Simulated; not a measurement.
# Bi2ClHoO4, a composed functional: a self-consistent calculation at fixed positions

Program: an electronic-structure code (development build), plane waves with its own PAW datasets. The cell is a known structure type with other elements put in, at an estimated volume. It was generated, and needn't be a real material.

## Input

Lengths are in Å, energies in eV and positions fractional. Keys for the starting density, mixing and convergence are left out.

```yaml
crystal:
  lattice:
    - [3.7471443, 0.0, 0.0]
    - [0.0, 3.7471443, 0.0]
    - [0.0, 0.0, 9.17335119]
  atoms:
    - { symbol: Bi, position: [0.5, 0.5, 0.7409] }
    - { symbol: Bi, position: [0.5, 0.5, 0.2591] }
    - { symbol: Cl, position: [0.0, 0.0, 0.5] }
    - { symbol: Ho, position: [0.0, 0.0, 0.0] }
    - { symbol: O, position: [0.5, 0.0, 0.857] }
    - { symbol: O, position: [0.0, 0.5, 0.857] }
    - { symbol: O, position: [0.5, 0.0, 0.143] }
    - { symbol: O, position: [0.0, 0.5, 0.143] }
kpoints:
  mp_grid: { grid: [5, 5, 2], shift: [0.5, 0.5, 0.5] }
magnetization:
  spin_polarized: false
scf:
  occupations: { method: methfessel_paxton, width: 0.076 }
hamiltonian:
  pseudopotentials: { kind: paw }
  xc: { exchange: r2scan, correlation: pbesol }
basis:
  ecutwfc: 500
```

## Result

- Free energy: -39563.7029 eV per cell, -4945.4629 eV per atom (its zero depends on the PAW datasets)
- Energy extrapolated to zero smearing: -39563.7048 eV per cell
- Valence electrons: 82
- k-points at the start of the run: 25 (the crystal's symmetry wasn't imposed)
- Spin: not polarised

Electrons near each atom are the smooth valence density's integral over a sphere (radii in Å: Bi 1.40, Cl 1.28, Ho 1.40, O 0.95). The spheres may overlap, only waves up to 11 Å⁻¹ are summed, and the values aren't ionic charges.

| Atom | Electrons |
|---|---|
| Bi 1 | 12.85 |
| Bi 2 | 12.85 |
| Cl 3 | 6.22 |
| Ho 4 | 19.12 |
| O 5 | 5.84 |
| O 6 | 5.84 |
| O 7 | 5.84 |
| O 8 | 5.84 |

Long-wave Fourier components of the smooth valence density, as its integral over the cell times exp(-iG·r), in electrons:

| h k l | d, Å | Re | Im |
|---|---|---|---|
| 0 0 1 | 9.173 | 26.1 | 0.00 |
| 0 0 2 | 4.587 | -4.21 | 0.00 |
| 0 1 0 | 3.747 | 1.01 | 0.00 |
| 1 0 0 | 3.747 | 1.00 | 0.00 |
| 0 1 1 | 3.469 | 11.7 | 0.00 |
| 0 1 -1 | 3.469 | 11.7 | 0.00 |
| 1 0 1 | 3.469 | 11.7 | 0.00 |
| 1 0 -1 | 3.469 | 11.7 | 0.00 |
| 0 0 3 | 3.058 | -3.80 | 0.00 |
| 0 1 2 | 2.902 | 31.7 | 0.00 |
| 0 1 -2 | 2.902 | 31.7 | 0.00 |
| 1 0 2 | 2.902 | 31.7 | 0.00 |
| 1 0 -2 | 2.902 | 31.7 | 0.00 |
| 1 1 0 | 2.650 | 12.1 | 0.00 |

This state isn't known to be the ground state.
